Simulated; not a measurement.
# SCu, a composed functional: a self-consistent calculation at fixed positions

Program: an electronic-structure code (development build), plane waves with its own PAW datasets. The cell is a known structure type with other elements put in, at an estimated volume. It was generated, and needn't be a real material.

## Input

Lengths are in Å, energies in eV and positions fractional. Keys for the starting density, mixing and convergence are left out.

```yaml
crystal:
  lattice:
    - [0.0, 2.65117488, 2.65117488]
    - [2.65117488, 0.0, 2.65117488]
    - [2.65117488, 2.65117488, 0.0]
  atoms:
    - { symbol: S, position: [0.25, 0.25, 0.25], spin: 0.0 }
    - { symbol: Cu, position: [0.0, 0.0, 0.0], spin: 1.0 }
kpoints:
  mp_grid: { grid: [4, 4, 4], shift: [0, 0, 0] }
magnetization:
  spin_polarized: true
scf:
  occupations: { method: fermi_dirac }
hamiltonian:
  pseudopotentials: { kind: paw }
  xc:
    exchange: pbe
    correlation: pbe
    exx: [{ coeff: 0.249, omega: 0.858 }, { coeff: 0.103 }]
basis:
  ecutwfc: 420
```

## Result

The hybrid ran on the mesh above. Its free energy and density were then corrected to a 6×6×6 mesh, by adding the change that a PBE run showed between the two meshes.

- Free energy: -7526.9450 eV per cell, -3763.4725 eV per atom (its zero depends on the PAW datasets)
- Valence electrons: 25
- k-points at the start of the run: 8
- Spin: collinear
- Total spin moment of the cell: about -0.2 μB

Electrons near each atom are the smooth valence density's integral over a sphere (radii in Å: S 1.32, Cu 1.40). The spheres may overlap, only waves up to 11 Å⁻¹ are summed, and the values aren't ionic charges. The spin moments are the program's own, from other spheres that don't overlap.

| Atom | Electrons | Spin moment, μB |
|---|---|---|
| S 1 | 5.32 | -0.10 |
| Cu 2 | 18.79 | -0.09 |

Long-wave Fourier components of the smooth valence density, as its integral over the cell times exp(-iG·r), in electrons:

| h k l | d, Å | Re | Im |
|---|---|---|---|
| 0 0 1 | 3.061 | 14.7 | -2.67 |
| 0 1 0 | 3.061 | 14.7 | -2.67 |
| 1 0 0 | 3.061 | 14.7 | -2.67 |
| 1 1 1 | 3.061 | 14.7 | 2.67 |
| 0 1 1 | 2.651 | 11.7 | 0.00 |
| 1 0 1 | 2.651 | 11.7 | 0.00 |
| 1 1 0 | 2.651 | 11.7 | 0.00 |
| 0 1 -1 | 1.875 | 11.4 | 0.00 |
| 1 0 -1 | 1.875 | 11.4 | 0.00 |
| 1 1 2 | 1.875 | 11.4 | 0.00 |
| 1 2 1 | 1.875 | 11.4 | 0.00 |
| 1 -1 0 | 1.875 | 11.4 | 0.00 |
| 2 1 1 | 1.875 | 11.4 | 0.00 |
| 0 1 2 | 1.599 | 9.25 | 0.08 |

This state isn't known to be the ground state.
